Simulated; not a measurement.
# ThSb, HSE06 with spin-orbit coupling: a self-consistent calculation at fixed positions

Program: an electronic-structure code (development build), plane waves with its own PAW datasets. The cell is a known structure type with other elements put in, then strained and with its atoms displaced. It was generated, and needn't be a real material.

## Input

Lengths are in Å, energies in eV and positions fractional. Keys for the starting density, mixing and convergence are left out.

```yaml
crystal:
  lattice:
    - [0.039117, 3.038376, 3.16151]
    - [3.214442, -0.023756, 3.224383]
    - [3.23928, 3.126087, -0.048595]
  atoms:
    - { symbol: Th, position: [0.994419, 0.971701, 0.014061] }
    - { symbol: Sb, position: [0.546009, 0.492087, 0.494923] }
kpoints:
  mp_grid: { grid: [3, 3, 3], shift: [0, 0, 0] }
magnetization:
  noncollinear: true
  spin_orbit: true
scf:
  occupations: { method: fermi_dirac }
hamiltonian:
  pseudopotentials: { kind: paw_fr }
  xc: hse06
basis:
  ecutwfc: 420
```

## Result

The hybrid ran on the mesh above. Its free energy and density were then corrected to a 5×5×5 mesh, by adding the change that a PBE run showed between the two meshes.

- Free energy: -19756.7205 eV per cell, -9878.3602 eV per atom (its zero depends on the PAW datasets)
- Valence electrons: 27
- k-points at the start of the run: 14
- Spin: spinor wavefunctions, with every site's spin moment under 0.01 μB

Electrons near each atom are the smooth valence density's integral over a sphere (radii in Å: Th 1.40, Sb 1.40). The spheres may overlap, only waves up to 11 Å⁻¹ are summed, and the values aren't ionic charges.

| Atom | Electrons |
|---|---|
| Th 1 | 8.44 |
| Sb 2 | 13.40 |

Long-wave Fourier components of the smooth valence density, as its integral over the cell times exp(-iG·r), in electrons:

| h k l | d, Å | Re | Im |
|---|---|---|---|
| 0 0 1 | 3.725 | -5.10 | -0.82 |
| 0 1 0 | 3.685 | -5.16 | 0.43 |
| 1 1 1 | 3.648 | -4.91 | 2.81 |
| 1 0 0 | 3.588 | -4.68 | 3.12 |
| 1 1 0 | 3.216 | 13.3 | -1.32 |
| 0 1 1 | 3.207 | 13.6 | 1.15 |
| 1 0 1 | 3.092 | 12.7 | -2.52 |
| 1 2 1 | 2.276 | 8.44 | -0.54 |
| 0 1 -1 | 2.269 | 8.44 | 0.58 |
| 1 0 -1 | 2.265 | 8.17 | -1.92 |
| 1 1 2 | 2.249 | 8.30 | -1.11 |
| 1 -1 0 | 2.204 | 7.75 | -2.40 |
| 2 1 1 | 2.191 | 7.26 | -2.85 |
| 1 1 -1 | 1.952 | -4.47 | 1.76 |

This state isn't known to be the ground state.
